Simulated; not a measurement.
# Sr3Ru2Hg7, RPBE: a self-consistent calculation at fixed positions

Program: an electronic-structure code (development build), plane waves with its own PAW datasets. The cell is a known structure type with other elements put in, then strained and with its atoms displaced. It was generated, and needn't be a real material.

## Input

Lengths are in Å, energies in eV and positions fractional. Keys for the starting density, mixing and convergence are left out.

```yaml
crystal:
  lattice:
    - [-0.06361, 4.761497, -0.083684]
    - [4.766511, -0.06361, -0.061593]
    - [2.514145, 2.569991, -12.450479]
  atoms:
    - { symbol: Sr, position: [0.48793, 0.490826, 0.015291] }
    - { symbol: Sr, position: [0.284237, 0.320304, 0.378514] }
    - { symbol: Sr, position: [0.670147, 0.693529, 0.629] }
    - { symbol: Ru, position: [0.100756, 0.066576, 0.802356] }
    - { symbol: Ru, position: [0.913364, 0.896203, 0.196376] }
    - { symbol: Hg, position: [0.021702, 0.021513, 0.002317] }
    - { symbol: Hg, position: [0.189297, 0.158923, 0.612014] }
    - { symbol: Hg, position: [0.769908, 0.789165, 0.393801] }
    - { symbol: Hg, position: [0.595537, 0.099348, 0.795561] }
    - { symbol: Hg, position: [0.089013, 0.576147, 0.812695] }
    - { symbol: Hg, position: [0.407395, 0.901048, 0.191009] }
    - { symbol: Hg, position: [0.918115, 0.398947, 0.188524] }
kpoints:
  mp_grid: { grid: [4, 4, 2], shift: [0.5, 0.5, 0.0] }
magnetization:
  spin_polarized: false
scf:
  occupations: { method: gaussian, width: 0.0355 }
  lower_state_search: "off"
hamiltonian:
  pseudopotentials: { kind: paw }
  xc: rpbe
basis:
  ecutwfc: 420
```

## Result

- Free energy: -119214.6909 eV per cell, -9934.5576 eV per atom (its zero depends on the PAW datasets)
- Energy extrapolated to zero smearing: -119214.6847 eV per cell
- Valence electrons: 202
- k-points at the start of the run: 16
- Spin: not polarised

Electrons near each atom are the smooth valence density's integral over a sphere (radii in Å: Sr 1.40, Ru 1.40, Hg 1.40). The spheres may overlap, only waves up to 11 Å⁻¹ are summed, and the values aren't ionic charges.

| Atom | Electrons |
|---|---|
| Sr 1 | 8.04 |
| Sr 2 | 8.06 |
| Sr 3 | 8.09 |
| Ru 4 | 16.03 |
| Ru 5 | 16.02 |
| Hg 6 | 18.92 |
| Hg 7 | 18.85 |
| Hg 8 | 18.78 |
| Hg 9 | 19.01 |
| Hg 10 | 19.01 |
| Hg 11 | 19.03 |
| Hg 12 | 19.02 |

Long-wave Fourier components of the smooth valence density, as its integral over the cell times exp(-iG·r), in electrons:

| h k l | d, Å | Re | Im |
|---|---|---|---|
| 0 0 1 | 12.369 | 22.8 | 0.19 |
| 0 0 2 | 6.184 | -42.9 | -4.66 |
| 1 0 1 | 4.704 | 38.1 | -3.90 |
| 0 1 1 | 4.701 | 32.7 | 0.99 |
| 0 1 0 | 4.655 | 37.8 | 0.18 |
| 1 0 0 | 4.641 | 35.0 | -3.70 |
| 1 0 2 | 4.187 | -12.6 | -1.97 |
| 0 1 2 | 4.174 | -15.0 | -7.31 |
| 0 0 3 | 4.123 | -30.0 | -7.04 |
| 0 1 -1 | 4.078 | -14.8 | -7.71 |
| 1 0 -1 | 4.058 | -6.77 | -4.67 |
| 1 0 3 | 3.493 | 4.00 | 4.88 |
| 0 1 3 | 3.478 | 4.37 | -1.55 |
| 1 -1 0 | 3.414 | 23.1 | 0.62 |

This state isn't known to be the ground state.
